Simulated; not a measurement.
# Zn4Li4, r2SCAN: a self-consistent calculation at fixed positions

Program: an electronic-structure code (development build), plane waves with its own PAW datasets. The cell is a known structure type with other elements put in, at an estimated volume. It was generated, and needn't be a real material.

## Input

Lengths are in Å, energies in eV and positions fractional. Keys for the starting density, mixing and convergence are left out.

```yaml
crystal:
  lattice:
    - [6.24944, 0.0, 0.0]
    - [0.0, 5.217364, 0.0]
    - [0.0, 0.0, 3.328328]
  atoms:
    - { symbol: Zn, position: [0.1136, 0.25, 0.2456] }
    - { symbol: Zn, position: [0.3864, 0.75, 0.7456] }
    - { symbol: Zn, position: [0.6136, 0.25, 0.2544] }
    - { symbol: Zn, position: [0.8864, 0.75, 0.7544] }
    - { symbol: Li, position: [0.3592, 0.25, 0.5955] }
    - { symbol: Li, position: [0.1408, 0.75, 0.0955] }
    - { symbol: Li, position: [0.8592, 0.25, 0.9045] }
    - { symbol: Li, position: [0.6408, 0.75, 0.4045] }
kpoints:
  mp_grid: { grid: [3, 4, 5], shift: [0.5, 0.0, 0.5] }
magnetization:
  spin_polarized: false
scf:
  occupations: { method: fermi_dirac }
  lower_state_search: "off"
hamiltonian:
  pseudopotentials: { kind: paw }
  xc: r2scan
basis:
  ecutwfc: 500
```

## Result

- Free energy: -14116.3248 eV per cell, -1764.5406 eV per atom (its zero depends on the PAW datasets)
- Energy extrapolated to zero smearing: -14116.2953 eV per cell
- Valence electrons: 60
- k-points at the start of the run: 18
- Spin: not polarised

Electrons near each atom are the smooth valence density's integral over a sphere (radii in Å: Zn 1.40, Li 1.40). The spheres may overlap, only waves up to 11 Å⁻¹ are summed, and the values aren't ionic charges.

| Atom | Electrons |
|---|---|
| Zn 1 | 11.27 |
| Zn 2 | 11.27 |
| Zn 3 | 11.27 |
| Zn 4 | 11.27 |
| Li 5 | 3.74 |
| Li 6 | 3.74 |
| Li 7 | 3.74 |
| Li 8 | 3.74 |

Long-wave Fourier components of the smooth valence density, as its integral over the cell times exp(-iG·r), in electrons:

| h k l | d, Å | Re | Im |
|---|---|---|---|
| 2 0 0 | 3.125 | 3.42 | 0.00 |
| 1 0 1 | 2.938 | 4.51 | 0.00 |
| 1 0 -1 | 2.938 | 4.51 | 0.00 |
| 0 1 1 | 2.806 | -28.4 | 0.00 |
| 0 1 -1 | 2.806 | 28.4 | 0.00 |
| 2 1 0 | 2.681 | -24.5 | 0.00 |
| 2 -1 0 | 2.681 | 24.5 | 0.00 |
| 0 2 0 | 2.609 | -37.7 | 0.00 |
| 1 1 1 | 2.560 | 3.69 | 0.00 |
| 1 1 -1 | 2.560 | 3.69 | 0.00 |
| 1 -1 1 | 2.560 | -3.69 | 0.00 |
| 1 -1 -1 | 2.560 | -3.69 | 0.00 |
| 2 0 1 | 2.278 | -31.2 | 0.00 |
| 2 0 -1 | 2.278 | 31.2 | 0.00 |

This state isn't known to be the ground state.
